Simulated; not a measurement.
# Eu8Co2, PBE: a self-consistent calculation at fixed positions

Program: an electronic-structure code (development build), plane waves with its own PAW datasets. The cell is a known structure type with other elements put in, then strained and with its atoms displaced. It was generated, and needn't be a real material.

## Input

Lengths are in Å, energies in eV and positions fractional. Keys for the starting density, mixing and convergence are left out.

```yaml
crystal:
  lattice:
    - [-4.805237, 4.449762, 4.388381]
    - [4.817921, -4.582202, 4.54627]
    - [4.979274, 4.756238, -4.53247]
  atoms:
    - { symbol: Eu, position: [0.23044, 0.935096, 0.301208] }
    - { symbol: Eu, position: [0.685944, 0.881179, 0.198222] }
    - { symbol: Eu, position: [0.62559, 0.934157, 0.701083] }
    - { symbol: Eu, position: [0.671632, 0.483062, 0.820811] }
    - { symbol: Eu, position: [0.512102, 0.323447, 0.195598] }
    - { symbol: Eu, position: [0.061233, 0.759856, 0.686571] }
    - { symbol: Eu, position: [0.110581, 0.317569, 0.792816] }
    - { symbol: Eu, position: [0.06895, 0.365894, 0.298761] }
    - { symbol: Co, position: [0.98877, 0.992932, 0.998265] }
    - { symbol: Co, position: [0.75221, 0.249664, 0.5031] }
kpoints:
  mp_grid: { grid: [3, 3, 3], shift: [0.5, 0.5, 0.0] }
magnetization:
  spin_polarized: false
scf:
  occupations: { method: fermi_dirac }
  lower_state_search: "off"
hamiltonian:
  pseudopotentials: { kind: paw }
  xc: pbe
basis:
  ecutwfc: 420
```

## Result

- Free energy: -80328.5565 eV per cell, -8032.8556 eV per atom (its zero depends on the PAW datasets)
- Energy extrapolated to zero smearing: -80324.9196 eV per cell
- Valence electrons: 170
- k-points at the start of the run: 14
- Spin: not polarised

Electrons near each atom are the smooth valence density's integral over a sphere (radii in Å: Eu 1.40, Co 1.39). The spheres may overlap, only waves up to 11 Å⁻¹ are summed, and the values aren't ionic charges.

| Atom | Electrons |
|---|---|
| Eu 1 | 14.69 |
| Eu 2 | 14.66 |
| Eu 3 | 14.69 |
| Eu 4 | 14.65 |
| Eu 5 | 14.67 |
| Eu 6 | 14.65 |
| Eu 7 | 14.71 |
| Eu 8 | 14.66 |
| Co 9 | 16.35 |
| Co 10 | 16.34 |

Long-wave Fourier components of the smooth valence density, as its integral over the cell times exp(-iG·r), in electrons:

| h k l | d, Å | Re | Im |
|---|---|---|---|
| 0 0 1 | 6.831 | 0.64 | -0.27 |
| 0 1 0 | 6.611 | 17.7 | -18.0 |
| 1 0 -1 | 6.587 | 15.9 | -13.9 |
| 1 -1 0 | 6.585 | 1.60 | 1.19 |
| 0 1 -1 | 6.508 | 15.9 | 17.9 |
| 1 0 0 | 6.312 | 18.4 | 19.3 |
| 1 -1 -1 | 4.896 | 43.1 | 1.83 |
| 1 -1 1 | 4.599 | 40.0 | -2.80 |
| 1 1 -1 | 4.466 | 1.55 | 0.84 |
| 1 0 -2 | 3.957 | -2.83 | 0.72 |
| 0 1 1 | 3.922 | -5.54 | -4.42 |
| 1 -2 0 | 3.869 | -6.98 | 4.80 |
| 0 1 -2 | 3.857 | -5.84 | 7.33 |
| 2 -1 -1 | 3.818 | -3.63 | -0.98 |

This state isn't known to be the ground state.
